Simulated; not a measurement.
# K2TeBr6, a composed functional: a self-consistent calculation at fixed positions

Program: an electronic-structure code (development build), plane waves with its own PAW datasets. The cell is a slab in vacuum. It was generated, and needn't be a real material.

## Input

Lengths are in Å, energies in eV and positions fractional. Keys for the starting density, mixing and convergence are left out.

```yaml
crystal:
  lattice:
    - [7.595704, 0.0, 0.0]
    - [3.835796, -6.600269, 0.0]
    - [0.0, 0.0, 20.42085263]
  atoms:
    - { symbol: K, position: [0.513613, 0.502559, 0.58375881] }
    - { symbol: K, position: [0.827482, 0.848951, 0.41624119] }
    - { symbol: Te, position: [0.154136, 0.17774, 0.50439646] }
    - { symbol: Br, position: [0.328905, 0.332821, 0.43562451] }
    - { symbol: Br, position: [0.493798, 0.007665, 0.56816916] }
    - { symbol: Br, position: [0.055792, 0.997253, 0.57477702] }
    - { symbol: Br, position: [0.821798, 0.346417, 0.4306709] }
    - { symbol: Br, position: [0.980209, 0.530339, 0.56664552] }
    - { symbol: Br, position: [0.346494, 0.817904, 0.43587096] }
kpoints:
  mp_grid: { grid: [3, 3, 1], shift: [0.5, 0.0, 0.0] }
magnetization:
  spin_polarized: false
scf:
  occupations: { method: fermi_dirac }
  lower_state_search: "off"
hamiltonian:
  pseudopotentials: { kind: paw }
  xc: { exchange: rpbe, correlation: pbe }
efield:
  axis: 3
  dipole_correction: true
  amplitude: 0.198
basis:
  ecutwfc: 420
```

## Result

- Free energy: -26817.4554 eV per cell, -2979.7173 eV per atom (its zero depends on the PAW datasets)
- Energy extrapolated to zero smearing: -26817.4554 eV per cell
- Valence electrons: 76
- k-points at the start of the run: 5
- Spin: not polarised

Electrons near each atom are the smooth valence density's integral over a sphere (radii in Å: K 1.40, Te 1.40, Br 1.40). The spheres may overlap, only waves up to 11 Å⁻¹ are summed, and the values aren't ionic charges.

| Atom | Electrons |
|---|---|
| K 1 | 7.77 |
| K 2 | 7.76 |
| Te 3 | 14.09 |
| Br 4 | 6.14 |
| Br 5 | 6.12 |
| Br 6 | 6.25 |
| Br 7 | 6.10 |
| Br 8 | 6.09 |
| Br 9 | 6.07 |

Long-wave Fourier components of the smooth valence density, as the integral over the cell of the density times exp(-iG·r), in electrons:

| h k l | d, Å | Re | Im |
|---|---|---|---|
| 0 0 1 | 20.421 | -68.6 | 0.80 |
| 0 0 2 | 10.210 | 49.1 | -1.30 |
| 0 0 3 | 6.807 | -24.1 | 1.36 |
| 0 1 0 | 6.600 | 5.04 | -9.92 |
| 1 1 0 | 6.600 | -6.17 | -12.8 |
| 1 0 0 | 6.567 | 5.68 | -10.4 |
| 0 1 1 | 6.280 | -4.10 | 8.84 |
| 0 1 -1 | 6.280 | -5.99 | 11.5 |
| 1 1 1 | 6.280 | 8.90 | 14.3 |
| 1 1 -1 | 6.280 | 3.89 | 11.1 |
| 1 0 1 | 6.252 | -3.57 | 9.24 |
| 1 0 -1 | 6.252 | -8.00 | 12.1 |
| 0 1 2 | 5.543 | 3.47 | -8.69 |
| 0 1 -2 | 5.543 | 6.67 | -13.0 |

This state isn't known to be the ground state.
